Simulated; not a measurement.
# TlBiS2, r2SCAN: a self-consistent calculation at fixed positions

Program: an electronic-structure code (development build), plane waves with its own PAW datasets. The cell is strained, with displaced atoms. It was generated, and needn't be a real material.

## Input

Lengths are in Å, energies in eV and positions fractional. Keys for the starting density, mixing and convergence are left out.

```yaml
crystal:
  lattice:
    - [1.976655, 3.574459, 0.053481]
    - [-2.039714, 3.610867, 0.002201]
    - [0.112115, -2.338, 7.117116]
  atoms:
    - { symbol: Tl, position: [0.533891, 0.53101, 0.528829] }
    - { symbol: Bi, position: [0.921203, 0.060554, 0.001588] }
    - { symbol: S, position: [0.227968, 0.258872, 0.819517] }
    - { symbol: S, position: [0.689299, 0.763575, 0.212548] }
kpoints:
  mp_grid: { grid: [5, 5, 3], shift: [0.5, 0.5, 0.0] }
magnetization:
  spin_polarized: false
scf:
  occupations: { method: fermi_dirac }
  lower_state_search: "off"
hamiltonian:
  pseudopotentials: { kind: paw }
  xc: r2scan
basis:
  ecutwfc: 500
```

## Result

- Free energy: -25682.7765 eV per cell, -6420.6941 eV per atom (its zero depends on the PAW datasets)
- Energy extrapolated to zero smearing: -25682.7764 eV per cell
- Valence electrons: 40
- k-points at the start of the run: 38
- Spin: not polarised

Electrons near each atom are the smooth valence density's integral over a sphere (radii in Å: Tl 1.40, Bi 1.40, S 1.32). The spheres may overlap, only waves up to 11 Å⁻¹ are summed, and the values aren't ionic charges.

| Atom | Electrons |
|---|---|
| Tl 1 | 11.18 |
| Bi 2 | 12.73 |
| S 3 | 5.41 |
| S 4 | 5.29 |

Long-wave Fourier components of the smooth valence density, as the integral over the cell of the density times exp(-iG·r), in electrons:

| h k l | d, Å | Re | Im |
|---|---|---|---|
| 0 0 1 | 7.133 | 5.27 | 1.52 |
| 0 0 2 | 3.567 | 11.6 | -2.00 |
| 1 1 -1 | 3.533 | -0.32 | 2.51 |
| 0 1 0 | 3.477 | 0.63 | -1.77 |
| 1 0 0 | 3.449 | -0.65 | 5.64 |
| 1 1 0 | 3.422 | 9.68 | -3.31 |
| 0 1 -1 | 3.369 | 9.96 | -3.44 |
| 1 0 -1 | 3.279 | 9.47 | 1.80 |
| 1 1 -2 | 2.960 | 18.6 | 2.46 |
| 1 0 1 | 2.957 | 17.8 | 1.70 |
| 0 1 1 | 2.928 | 18.2 | -6.16 |
| 1 1 1 | 2.773 | -0.09 | 4.09 |
| 0 1 -2 | 2.744 | -2.31 | -3.94 |
| 1 0 -2 | 2.660 | -1.96 | 1.52 |

This state isn't known to be the ground state.
